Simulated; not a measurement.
# NaLi5Sn4, PBEsol: a self-consistent calculation at fixed positions

Program: an electronic-structure code (development build), plane waves with its own PAW datasets. The cell is strained, with displaced atoms. It was generated, and needn't be a real material.

## Input

Lengths are in Å, energies in eV and positions fractional. Keys for the starting density, mixing and convergence are left out.

```yaml
crystal:
  lattice:
    - [4.851192, -0.001178, -0.033528]
    - [-2.426617, 4.124779, 0.04178]
    - [-2.501202, 1.440164, 10.52623]
  atoms:
    - { symbol: Na, position: [0.526851, 0.504015, 0.504233] }
    - { symbol: Li, position: [0.535559, 0.341799, 0.768035] }
    - { symbol: Li, position: [0.931497, 0.056366, 0.818889] }
    - { symbol: Sn, position: [0.824375, 0.286193, 0.31973] }
    - { symbol: Sn, position: [0.705453, 0.37282, 0.028153] }
    - { symbol: Li, position: [0.907588, 0.141856, 0.56342] }
    - { symbol: Sn, position: [0.196213, 0.785812, 0.660964] }
    - { symbol: Li, position: [0.055615, 0.930297, 0.158133] }
    - { symbol: Sn, position: [0.315133, 0.660397, 0.966582] }
    - { symbol: Li, position: [0.128417, 0.848909, 0.387602] }
kpoints:
  mp_grid: { grid: [4, 5, 2], shift: [0.0, 0.0, 0.0] }
magnetization:
  spin_polarized: false
scf:
  occupations: { method: fermi_dirac }
  lower_state_search: "off"
hamiltonian:
  pseudopotentials: { kind: paw }
  xc: pbesol
basis:
  ecutwfc: 420
```

## Result

- Free energy: -26291.6330 eV per cell, -2629.1633 eV per atom (its zero depends on the PAW datasets)
- Energy extrapolated to zero smearing: -26291.5920 eV per cell
- Valence electrons: 80
- k-points at the start of the run: 22
- Spin: not polarised

Electrons near each atom are the smooth valence density's integral over a sphere (radii in Å: Na 1.40, Li 1.40, Sn 1.40). The spheres may overlap, only waves up to 11 Å⁻¹ are summed, and the values aren't ionic charges.

| Atom | Electrons |
|---|---|
| Na 1 | 8.37 |
| Li 2 | 2.71 |
| Li 3 | 2.55 |
| Sn 4 | 12.26 |
| Sn 5 | 12.36 |
| Li 6 | 2.84 |
| Sn 7 | 12.31 |
| Li 8 | 2.54 |
| Sn 9 | 12.30 |
| Li 10 | 2.80 |

Long-wave Fourier components of the smooth valence density, as its integral over the cell times exp(-iG·r), in electrons:

| h k l | d, Å | Re | Im |
|---|---|---|---|
| 0 0 1 | 10.500 | 2.91 | 2.14 |
| 0 0 2 | 5.250 | 13.8 | -0.41 |
| 1 -1 -1 | 4.155 | -8.20 | -1.09 |
| 1 0 0 | 4.141 | -0.99 | 1.42 |
| 0 1 0 | 4.083 | -14.5 | -0.02 |
| 1 0 -1 | 4.047 | -20.8 | 4.71 |
| 1 -1 0 | 4.024 | -18.2 | -6.47 |
| 0 1 1 | 4.002 | -20.7 | 2.85 |
| 1 -1 -2 | 3.722 | 16.1 | 3.17 |
| 1 0 1 | 3.683 | 11.7 | -3.29 |
| 0 1 -1 | 3.635 | 9.26 | -2.35 |
| 0 0 3 | 3.500 | 22.4 | 2.13 |
| 1 0 -2 | 3.493 | -8.51 | 0.61 |
| 0 1 2 | 3.470 | -8.36 | 0.68 |

This state isn't known to be the ground state.
